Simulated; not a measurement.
# Cu6Sn2, PBE0: a self-consistent calculation at fixed positions

Program: an electronic-structure code (development build), plane waves with its own PAW datasets. The cell is strained, with displaced atoms. It was generated, and needn't be a real material.

## Input

Lengths are in Å, energies in eV and positions fractional. Keys for the starting density, mixing and convergence are left out.

```yaml
crystal:
  lattice:
    - [5.482963, -0.003897, -0.008615]
    - [-0.003066, 4.314066, -0.002761]
    - [-0.007438, -0.003029, 4.723015]
  atoms:
    - { symbol: Cu, position: [0.908431, 0.517755, 0.628379] }
    - { symbol: Cu, position: [0.4926, 0.950745, 0.335975] }
    - { symbol: Sn, position: [0.000488, 0.036, 0.387317] }
    - { symbol: Sn, position: [0.438787, 0.52071, 0.607022] }
    - { symbol: Cu, position: [0.234083, 0.953969, 0.840295] }
    - { symbol: Cu, position: [0.744376, 0.065397, 0.90547] }
    - { symbol: Cu, position: [0.792591, 0.497684, 0.164162] }
    - { symbol: Cu, position: [0.242685, 0.487479, 0.16655] }
kpoints:
  mp_grid: { grid: [2, 3, 3], shift: [0, 0, 0] }
magnetization:
  spin_polarized: false
scf:
  occupations: { method: fermi_dirac }
hamiltonian:
  pseudopotentials: { kind: paw }
  xc: pbe0
basis:
  ecutwfc: 420
```

## Result

The hybrid ran on the mesh above. Its free energy and density were then corrected to a 4×4×4 mesh, by adding the change that a PBE run showed between the two meshes.

- Free energy: -51798.8509 eV per cell, -6474.8564 eV per atom (its zero depends on the PAW datasets)
- Valence electrons: 142
- k-points at the start of the run: 10
- Spin: not polarised

Electrons near each atom are the smooth valence density's integral over a sphere (radii in Å: Cu 1.40, Sn 1.40). The spheres may overlap, only waves up to 11 Å⁻¹ are summed, and the values aren't ionic charges.

| Atom | Electrons |
|---|---|
| Cu 1 | 18.95 |
| Cu 2 | 18.86 |
| Sn 3 | 12.59 |
| Sn 4 | 12.57 |
| Cu 5 | 18.71 |
| Cu 6 | 18.65 |
| Cu 7 | 18.88 |
| Cu 8 | 18.85 |

Long-wave Fourier components of the smooth valence density, as its integral over the cell times exp(-iG·r), in electrons:

| h k l | d, Å | Re | Im |
|---|---|---|---|
| 1 0 0 | 5.483 | 4.59 | 3.77 |
| 0 0 1 | 4.723 | 3.07 | -8.02 |
| 0 1 0 | 4.314 | -2.89 | 2.47 |
| 1 0 -1 | 3.584 | 2.31 | -6.52 |
| 1 0 1 | 3.573 | 0.68 | 10.1 |
| 1 -1 0 | 3.393 | -23.5 | 0.06 |
| 1 1 0 | 3.388 | -4.94 | -11.6 |
| 0 1 -1 | 3.187 | 7.91 | -18.3 |
| 0 1 1 | 3.183 | 6.52 | 5.62 |
| 1 1 -1 | 2.757 | 6.55 | -3.35 |
| 1 -1 -1 | 2.757 | -18.0 | 2.87 |
| 1 -1 1 | 2.754 | 8.98 | 3.72 |
| 1 1 1 | 2.749 | 10.7 | 24.5 |
| 2 0 0 | 2.741 | -21.1 | 21.4 |

This state isn't known to be the ground state.
